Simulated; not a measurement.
# Tl16Mo8Zn, r2SCAN: a self-consistent calculation at fixed positions

Program: an electronic-structure code (development build), plane waves with its own PAW datasets. The cell is a crystal's, with a point defect. It was generated, and needn't be a real material.

## Input

Lengths are in Å, energies in eV and positions fractional. Keys for the starting density, mixing and convergence are left out.

```yaml
crystal:
  lattice:
    - [5.748926, -0.010962, -7.546856]
    - [-0.149139, 10.087044, -0.100012]
    - [5.753819, -0.157691, 7.550628]
  atoms:
    - { symbol: Tl, position: [0.301709, 0.415578, 0.949228] }
    - { symbol: Tl, position: [0.778153, 0.404573, 0.443847] }
    - { symbol: Tl, position: [0.076439, 0.074266, 0.221186] }
    - { symbol: Tl, position: [0.566797, 0.092869, 0.678056] }
    - { symbol: Tl, position: [0.233597, 0.578921, 0.527491] }
    - { symbol: Tl, position: [0.703369, 0.616774, 0.034857] }
    - { symbol: Tl, position: [0.470402, 0.923268, 0.292672] }
    - { symbol: Tl, position: [0.951593, 0.927742, 0.794711] }
    - { symbol: Mo, position: [0.030503, 0.403082, 0.209697] }
    - { symbol: Mo, position: [0.545998, 0.411981, 0.722769] }
    - { symbol: Mo, position: [0.282137, 0.068082, 0.982828] }
    - { symbol: Mo, position: [0.771043, 0.091195, 0.482053] }
    - { symbol: Mo, position: [0.477404, 0.603556, 0.253994] }
    - { symbol: Mo, position: [0.988626, 0.59195, 0.736779] }
    - { symbol: Mo, position: [0.218105, 0.9086, 0.500041] }
    - { symbol: Mo, position: [0.731127, 0.919574, 0.012966] }
    - { symbol: Tl, position: [0.127457, 0.718972, 0.102063] }
    - { symbol: Tl, position: [0.62038, 0.697578, 0.598165] }
    - { symbol: Tl, position: [0.392594, 0.796649, 0.850248] }
    - { symbol: Tl, position: [0.906509, 0.76721, 0.375949] }
    - { symbol: Tl, position: [0.377269, 0.272175, 0.39202] }
    - { symbol: Tl, position: [0.877048, 0.287373, 0.890113] }
    - { symbol: Tl, position: [0.102028, 0.20576, 0.628596] }
    - { symbol: Tl, position: [0.595893, 0.190481, 0.093085] }
    - { symbol: Zn, position: [0.887766, 0.77381, 0.142956] }
kpoints:
  mp_grid: { grid: [2, 2, 2], shift: [0.5, 0.5, 0.5] }
magnetization:
  spin_polarized: false
scf:
  occupations: { method: fermi_dirac }
  lower_state_search: "off"
hamiltonian:
  pseudopotentials: { kind: paw }
  xc: r2scan
basis:
  ecutwfc: 500
```

## Result

- Free energy: -226354.6729 eV per cell, -9054.1869 eV per atom (its zero depends on the PAW datasets)
- Energy extrapolated to zero smearing: -226353.8194 eV per cell
- Valence electrons: 332
- k-points at the start of the run: 4
- Spin: not polarised

Electrons near each atom are the smooth valence density's integral over a sphere (radii in Å: Tl 1.40, Mo 1.40, Zn 1.40). The spheres may overlap, only waves up to 11 Å⁻¹ are summed, and the values aren't ionic charges.

| Atom | Electrons |
|---|---|
| Tl 1 | 11.14 |
| Tl 2 | 11.15 |
| Tl 3 | 11.17 |
| Tl 4 | 11.20 |
| Tl 5 | 11.16 |
| Tl 6 | 11.30 |
| Tl 7 | 11.17 |
| Tl 8 | 11.16 |
| Mo 9 | 12.05 |
| Mo 10 | 12.07 |
| Mo 11 | 12.09 |
| Mo 12 | 12.10 |
| Mo 13 | 12.06 |
| Mo 14 | 12.04 |
| Mo 15 | 12.08 |
| Mo 16 | 12.34 |
| Tl 17 | 11.25 |
| Tl 18 | 11.16 |
| Tl 19 | 11.16 |
| Tl 20 | 11.40 |
| Tl 21 | 11.16 |
| Tl 22 | 11.16 |
| Tl 23 | 11.15 |
| Tl 24 | 11.18 |
| Zn 25 | 12.23 |

Long-wave Fourier components of the smooth valence density, as its integral over the cell times exp(-iG·r), in electrons:

| h k l | d, Å | Re | Im |
|---|---|---|---|
| 0 1 0 | 10.082 | 8.11 | 13.1 |
| 0 0 1 | 9.148 | 3.83 | -8.70 |
| 1 0 0 | 9.146 | 4.63 | 7.21 |
| 1 0 -1 | 7.548 | 6.96 | 9.94 |
| 0 1 -1 | 6.897 | -7.60 | 12.2 |
| 1 -1 0 | 6.813 | 6.37 | -8.26 |
| 1 1 0 | 6.736 | -2.95 | 8.71 |
| 0 1 1 | 6.659 | 16.3 | 4.19 |
| 1 1 -1 | 6.100 | -15.8 | -6.59 |
| 1 -1 -1 | 5.986 | 13.2 | 6.18 |
| 1 0 1 | 5.750 | 1.13 | -2.28 |
| 1 -1 1 | 5.059 | 3.83 | -7.31 |
| 0 2 0 | 5.041 | -4.80 | -4.90 |
| 1 1 1 | 4.932 | -14.2 | 16.8 |

This state isn't known to be the ground state.
